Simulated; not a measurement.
# Bi4Pd6S4, r2SCAN: a self-consistent calculation at fixed positions

Program: an electronic-structure code (development build), plane waves with its own PAW datasets. The cell is a known structure type with other elements put in, at an estimated volume. It was generated, and needn't be a real material.

## Input

Lengths are in Å, energies in eV and positions fractional. Keys for the starting density, mixing and convergence are left out.

```yaml
crystal:
  lattice:
    - [-4.158138, 4.158138, 4.158138]
    - [4.158138, -4.158138, 4.158138]
    - [4.158138, 4.158138, -4.158138]
  atoms:
    - { symbol: Bi, position: [0.5, 0.0, 0.4864] }
    - { symbol: Bi, position: [0.0136, 0.0136, 0.0136] }
    - { symbol: Bi, position: [0.0, 0.4864, 0.5] }
    - { symbol: Bi, position: [0.4864, 0.5, 0.0] }
    - { symbol: Pd, position: [0.25, 0.5367, 0.2867] }
    - { symbol: Pd, position: [0.75, 0.9633, 0.2133] }
    - { symbol: Pd, position: [0.2867, 0.25, 0.5367] }
    - { symbol: Pd, position: [0.2133, 0.75, 0.9633] }
    - { symbol: Pd, position: [0.5367, 0.2867, 0.25] }
    - { symbol: Pd, position: [0.9633, 0.2133, 0.75] }
    - { symbol: S, position: [0.9484, 0.5, 0.0] }
    - { symbol: S, position: [0.0, 0.9484, 0.5] }
    - { symbol: S, position: [0.5516, 0.5516, 0.5516] }
    - { symbol: S, position: [0.5, 0.0, 0.9484] }
kpoints:
  mp_grid: { grid: [3, 3, 3], shift: [0.5, 0.5, 0.5] }
magnetization:
  spin_polarized: false
scf:
  occupations: { method: gaussian, width: 0.1236 }
  lower_state_search: "off"
hamiltonian:
  pseudopotentials: { kind: paw }
  xc: r2scan
basis:
  ecutwfc: 500
```

## Result

- Free energy: -95187.2417 eV per cell, -6799.0887 eV per atom (its zero depends on the PAW datasets)
- Energy extrapolated to zero smearing: -95187.2187 eV per cell
- Valence electrons: 192
- k-points at the start of the run: 4
- Spin: not polarised

Electrons near each atom are the smooth valence density's integral over a sphere (radii in Å: Bi 1.40, Pd 1.40, S 1.32). The spheres may overlap, only waves up to 11 Å⁻¹ are summed, and the values aren't ionic charges.

| Atom | Electrons |
|---|---|
| Bi 1 | 12.79 |
| Bi 2 | 12.79 |
| Bi 3 | 12.79 |
| Bi 4 | 12.79 |
| Pd 5 | 17.54 |
| Pd 6 | 17.54 |
| Pd 7 | 17.54 |
| Pd 8 | 17.54 |
| Pd 9 | 17.54 |
| Pd 10 | 17.54 |
| S 11 | 5.52 |
| S 12 | 5.52 |
| S 13 | 5.52 |
| S 14 | 5.52 |

Long-wave Fourier components of the smooth valence density, as its integral over the cell times exp(-iG·r), in electrons:

| h k l | d, Å | Re | Im |
|---|---|---|---|
| 0 0 1 | 5.880 | 0.00 | -22.7 |
| 0 1 0 | 5.880 | 0.00 | -22.7 |
| 0 1 -1 | 5.880 | 0.00 | 22.7 |
| 1 0 0 | 5.880 | 0.00 | -22.7 |
| 1 0 -1 | 5.880 | 0.00 | -22.7 |
| 1 -1 0 | 5.880 | 0.00 | 22.7 |
| 1 1 -1 | 4.158 | 1.11 | 0.00 |
| 1 -1 1 | 4.158 | 1.11 | 0.00 |
| 1 -1 -1 | 4.158 | 1.11 | 0.00 |
| 0 1 1 | 3.395 | 10.6 | 27.2 |
| 0 1 -2 | 3.395 | 10.6 | 27.2 |
| 0 2 -1 | 3.395 | -10.6 | 27.2 |
| 1 0 1 | 3.395 | 10.6 | 27.2 |
| 1 0 -2 | 3.395 | -10.6 | -27.2 |

This state isn't known to be the ground state.
